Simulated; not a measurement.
# CdVO3, a composed functional: a self-consistent calculation at fixed positions

Program: an electronic-structure code (development build), plane waves with its own PAW datasets. The cell is a known structure type with other elements put in, then strained and with its atoms displaced. It was generated, and needn't be a real material.

## Input

Lengths are in Å, energies in eV and positions fractional. Keys for the starting density, mixing and convergence are left out.

```yaml
crystal:
  lattice:
    - [3.743162, -0.015517, 0.001819]
    - [-0.015517, 3.75502, 0.017288]
    - [0.002244, 0.021334, 4.655425]
  atoms:
    - { symbol: Cd, position: [0.949012, 0.038508, 0.980148] }
    - { symbol: V, position: [0.542625, 0.515501, 0.572944], spin: 2.0 }
    - { symbol: O, position: [0.57833, 0.471232, 0.219414] }
    - { symbol: O, position: [0.45719, 0.056787, 0.664019] }
    - { symbol: O, position: [0.023161, 0.506713, 0.65614] }
kpoints:
  mp_grid: { grid: [3, 3, 2], shift: [0, 0, 0] }
magnetization:
  spin_polarized: true
scf:
  occupations: { method: fermi_dirac }
hamiltonian:
  pseudopotentials: { kind: paw }
  xc:
    exchange: pbe
    correlation: pbe
    exx: [{ coeff: 0.183, omega: 0.473 }, { coeff: 0.108 }]
basis:
  ecutwfc: 420
```

## Result

The hybrid ran on the mesh above. Its free energy and density were then corrected to a 5×5×4 mesh, by adding the change that a PBE run showed between the two meshes.

- Free energy: -12870.8204 eV per cell, -2574.1641 eV per atom (its zero depends on the PAW datasets)
- Valence electrons: 51
- k-points at the start of the run: 10
- Spin: collinear
- Total spin moment of the cell: about 0.8 μB

Electrons near each atom are the smooth valence density's integral over a sphere (radii in Å: Cd 1.40, V 1.40, O 0.95). The spheres may overlap, only waves up to 11 Å⁻¹ are summed, and the values aren't ionic charges. The spin moments are the program's own, from other spheres that don't overlap.

| Atom | Electrons | Spin moment, μB |
|---|---|---|
| Cd 1 | 18.50 | 0.01 |
| V 2 | 13.88 | 0.62 |
| O 3 | 5.72 | -0.04 |
| O 4 | 5.74 | 0.01 |
| O 5 | 5.75 | 0.00 |

Long-wave Fourier components of the smooth valence density, as the integral over the cell of the density times exp(-iG·r), in electrons:

| h k l | d, Å | Re | Im |
|---|---|---|---|
| 0 0 1 | 4.655 | 2.31 | 10.5 |
| 0 1 0 | 3.755 | 0.22 | -5.23 |
| 1 0 0 | 3.743 | 1.17 | 7.56 |
| 0 1 1 | 2.936 | 19.9 | -1.00 |
| 1 0 1 | 2.918 | 20.5 | 5.63 |
| 1 0 -1 | 2.916 | 16.2 | 1.55 |
| 0 1 -1 | 2.910 | 18.9 | -5.59 |
| 1 -1 0 | 2.662 | 13.5 | 0.71 |
| 1 1 0 | 2.640 | 14.8 | -1.77 |
| 0 0 2 | 2.328 | 8.29 | -10.6 |
| 1 -1 -1 | 2.317 | 8.27 | 11.6 |
| 1 -1 1 | 2.305 | 6.49 | 2.99 |
| 1 1 1 | 2.304 | 8.70 | -3.11 |
| 1 1 -1 | 2.289 | 10.6 | 7.53 |

This state isn't known to be the ground state. The atoms' spin moments are those before the correction to the finer mesh. A hybrid can settle in a wrong state on a partly filled d or f shell, so these values are doubtful.
